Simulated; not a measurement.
# Y2Ag2O6, a composed functional: a self-consistent calculation at fixed positions

Program: an electronic-structure code (development build), plane waves with its own PAW datasets. The cell is a known structure type with other elements put in, at an estimated volume. It was generated, and needn't be a real material.

## Input

Lengths are in Å, energies in eV and positions fractional. Keys for the starting density, mixing and convergence are left out.

```yaml
crystal:
  lattice:
    - [1.86494, 3.230182, 0.0]
    - [-3.72989, 0.0, 0.0]
    - [0.0, 0.0, 11.665571]
  atoms:
    - { symbol: "Y", position: [0.0, 0.0, 0.0] }
    - { symbol: "Y", position: [0.0, 0.0, 0.5] }
    - { symbol: Ag, position: [0.66667, 0.33334, 0.25] }
    - { symbol: Ag, position: [0.33333, 0.66667, 0.75] }
    - { symbol: O, position: [0.0, 0.0, 0.25] }
    - { symbol: O, position: [0.0, 0.0, 0.75] }
    - { symbol: O, position: [0.66667, 0.33334, 0.08707] }
    - { symbol: O, position: [0.33333, 0.66667, 0.58707] }
    - { symbol: O, position: [0.66667, 0.33334, 0.41293] }
    - { symbol: O, position: [0.33334, 0.66667, 0.91293] }
kpoints:
  mp_grid: { grid: [6, 6, 2], shift: [0.0, 0.0, 0.0] }
magnetization:
  spin_polarized: false
scf:
  occupations: { method: fermi_dirac }
  lower_state_search: "off"
hamiltonian:
  pseudopotentials: { kind: paw }
  xc: { exchange: r2scan, correlation: pbe }
basis:
  ecutwfc: 500
```

## Result

- Free energy: -26340.5047 eV per cell, -2634.0505 eV per atom (its zero depends on the PAW datasets)
- Energy extrapolated to zero smearing: -26340.4840 eV per cell
- Valence electrons: 96
- k-points at the start of the run: 14
- Spin: not polarised

Electrons near each atom are the smooth valence density's integral over a sphere (radii in Å: Y 1.40, Ag 1.40, O 0.95). The spheres may overlap, only waves up to 11 Å⁻¹ are summed, and the values aren't ionic charges.

| Atom | Electrons |
|---|---|
| Y 1 | 8.74 |
| Y 2 | 8.74 |
| Ag 3 | 18.60 |
| Ag 4 | 18.60 |
| O 5 | 5.58 |
| O 6 | 5.58 |
| O 7 | 5.77 |
| O 8 | 5.77 |
| O 9 | 5.77 |
| O 10 | 5.77 |

Long-wave Fourier components of the smooth valence density, as its integral over the cell times exp(-iG·r), in electrons:

| h k l | d, Å | Re | Im |
|---|---|---|---|
| 0 0 2 | 5.833 | -17.3 | 0.00 |
| 1 0 0 | 3.230 | -1.91 | 0.00 |
| 1 -1 0 | 3.230 | -1.91 | 0.00 |
| 0 1 0 | 3.230 | -1.91 | 0.00 |
| 1 0 1 | 3.113 | 30.6 | 0.00 |
| 1 0 -1 | 3.113 | -30.6 | 0.00 |
| 0 1 1 | 3.113 | -30.6 | 0.00 |
| 0 1 -1 | 3.113 | 30.6 | 0.00 |
| 1 -1 1 | 3.113 | -30.6 | 0.00 |
| 1 -1 -1 | 3.113 | 30.6 | 0.00 |
| 0 0 4 | 2.916 | 33.2 | 0.00 |
| 1 0 2 | 2.826 | 9.04 | 0.00 |
| 1 0 -2 | 2.826 | 9.04 | 0.00 |
| 1 -1 2 | 2.826 | 9.04 | 0.00 |

This state isn't known to be the ground state.
